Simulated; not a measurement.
# PbIrEu3, a composed functional: a self-consistent calculation at fixed positions

Program: an electronic-structure code (development build), plane waves with its own PAW datasets. The cell is a known structure type with other elements put in, at an estimated volume. It was generated, and needn't be a real material.

## Input

Lengths are in Å, energies in eV and positions fractional. Keys for the starting density, mixing and convergence are left out.

```yaml
crystal:
  lattice:
    - [5.349085, 0.0, 0.0]
    - [0.0, 5.349085, 0.0]
    - [0.0, 0.0, 5.349085]
  atoms:
    - { symbol: Pb, position: [0.0, 0.0, 0.0] }
    - { symbol: Ir, position: [0.5, 0.5, 0.5] }
    - { symbol: Eu, position: [0.0, 0.5, 0.5] }
    - { symbol: Eu, position: [0.5, 0.0, 0.5] }
    - { symbol: Eu, position: [0.5, 0.5, 0.0] }
kpoints:
  mp_grid: { grid: [4, 4, 4], shift: [0.0, 0.0, 0.0] }
magnetization:
  spin_polarized: false
scf:
  occupations: { method: fermi_dirac }
  lower_state_search: "off"
hamiltonian:
  pseudopotentials: { kind: paw }
  xc:
    exchange: { pbe: { weight: 1.0, kappa: 0.969, mu: 0.1257 } }
    correlation: lda
basis:
  ecutwfc: 420
```

## Result

- Free energy: -49889.8208 eV per cell, -9977.9642 eV per atom (its zero depends on the PAW datasets)
- Energy extrapolated to zero smearing: -49888.6181 eV per cell
- Valence electrons: 82
- k-points at the start of the run: 10
- Spin: not polarised

Electrons near each atom are the smooth valence density's integral over a sphere (radii in Å: Pb 1.40, Ir 1.40, Eu 1.40). The spheres may overlap, only waves up to 11 Å⁻¹ are summed, and the values aren't ionic charges.

| Atom | Electrons |
|---|---|
| Pb 1 | 12.04 |
| Ir 2 | 16.38 |
| Eu 3 | 14.91 |
| Eu 4 | 14.91 |
| Eu 5 | 14.91 |

Long-wave Fourier components of the smooth valence density, as its integral over the cell times exp(-iG·r), in electrons:

| h k l | d, Å | Re | Im |
|---|---|---|---|
| 0 0 1 | 5.349 | -16.8 | 0.00 |
| 0 1 0 | 5.349 | -16.8 | 0.00 |
| 1 0 0 | 5.349 | -16.8 | 0.00 |
| 0 1 1 | 3.782 | 9.98 | 0.00 |
| 0 1 -1 | 3.782 | 9.98 | 0.00 |
| 1 0 1 | 3.782 | 9.98 | 0.00 |
| 1 0 -1 | 3.782 | 9.98 | 0.00 |
| 1 1 0 | 3.782 | 9.98 | 0.00 |
| 1 -1 0 | 3.782 | 9.98 | 0.00 |
| 1 1 1 | 3.088 | 27.1 | 0.00 |
| 1 1 -1 | 3.088 | 27.1 | 0.00 |
| 1 -1 1 | 3.088 | 27.1 | 0.00 |
| 1 -1 -1 | 3.088 | 27.1 | 0.00 |
| 0 0 2 | 2.675 | 41.3 | 0.00 |

This state isn't known to be the ground state.
